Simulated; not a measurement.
# Si2Zr2O8, r2SCAN: a self-consistent calculation at fixed positions

Program: an electronic-structure code (development build), plane waves with its own PAW datasets. The cell matches entry 9002559 of the Crystallography Open Database, at 0.991 times its volume per atom.

## Input

Lengths are in Å, energies in eV and positions fractional. Keys for the starting density, mixing and convergence are left out.

```yaml
crystal:
  lattice:
    - [-3.302699, 3.302699, 2.983694]
    - [3.302699, -3.302699, 2.983694]
    - [3.302699, 3.302699, -2.983694]
  atoms:
    - { symbol: Si, position: [0.375, 0.625, 0.75] }
    - { symbol: Si, position: [0.625, 0.375, 0.25] }
    - { symbol: Zr, position: [0.875, 0.125, 0.75] }
    - { symbol: Zr, position: [0.125, 0.875, 0.25] }
    - { symbol: O, position: [0.2627, 0.1963, 0.0664] }
    - { symbol: O, position: [0.1963, 0.6299, 0.9336] }
    - { symbol: O, position: [0.6299, 0.1963, 0.4336] }
    - { symbol: O, position: [0.1963, 0.2627, 0.5664] }
    - { symbol: O, position: [0.7373, 0.8037, 0.9336] }
    - { symbol: O, position: [0.8037, 0.7373, 0.4336] }
    - { symbol: O, position: [0.3701, 0.8037, 0.5664] }
    - { symbol: O, position: [0.8037, 0.3701, 0.0664] }
kpoints:
  mp_grid: { grid: [4, 4, 4], shift: [0.0, 0.0, 0.0] }
magnetization:
  spin_polarized: false
scf:
  occupations: { method: fermi_dirac }
  lower_state_search: "off"
hamiltonian:
  pseudopotentials: { kind: paw }
  xc: r2scan
basis:
  ecutwfc: 500
```

## Result

- Free energy: -14237.1185 eV per cell, -1186.4265 eV per atom (its zero depends on the PAW datasets)
- Energy extrapolated to zero smearing: -14237.1185 eV per cell
- Valence electrons: 80
- k-points at the start of the run: 13
- Spin: not polarised

Electrons near each atom are the smooth valence density's integral over a sphere (radii in Å: Si 1.40, Zr 1.40, O 0.95). The spheres may overlap, only waves up to 11 Å⁻¹ are summed, and the values aren't ionic charges.

| Atom | Electrons |
|---|---|
| Si 1 | 7.53 |
| Si 2 | 7.53 |
| Zr 3 | 10.09 |
| Zr 4 | 10.09 |
| O 5 | 5.93 |
| O 6 | 5.93 |
| O 7 | 5.93 |
| O 8 | 5.93 |
| O 9 | 5.93 |
| O 10 | 5.93 |
| O 11 | 5.93 |
| O 12 | 5.93 |

Long-wave Fourier components of the smooth valence density, as its integral over the cell times exp(-iG·r), in electrons:

| h k l | d, Å | Re | Im |
|---|---|---|---|
| 0 1 0 | 4.428 | 7.56 | 0.00 |
| 0 1 -1 | 4.428 | -7.56 | 0.00 |
| 1 0 0 | 4.428 | 7.56 | 0.00 |
| 1 0 -1 | 4.428 | 7.56 | 0.00 |
| 1 -1 1 | 3.303 | -21.3 | 0.00 |
| 1 -1 -1 | 3.303 | 21.3 | 0.00 |
| 0 1 1 | 2.647 | -3.90 | 0.00 |
| 0 1 -2 | 2.647 | 3.90 | 0.00 |
| 1 0 1 | 2.647 | 3.90 | 0.00 |
| 1 0 -2 | 2.647 | 3.90 | 0.00 |
| 1 -2 0 | 2.647 | 3.90 | 0.00 |
| 1 -2 1 | 2.647 | 3.90 | 0.00 |
| 2 -1 0 | 2.647 | 3.90 | 0.00 |
| 2 -1 -1 | 2.647 | -3.90 | 0.00 |

This state isn't known to be the ground state.
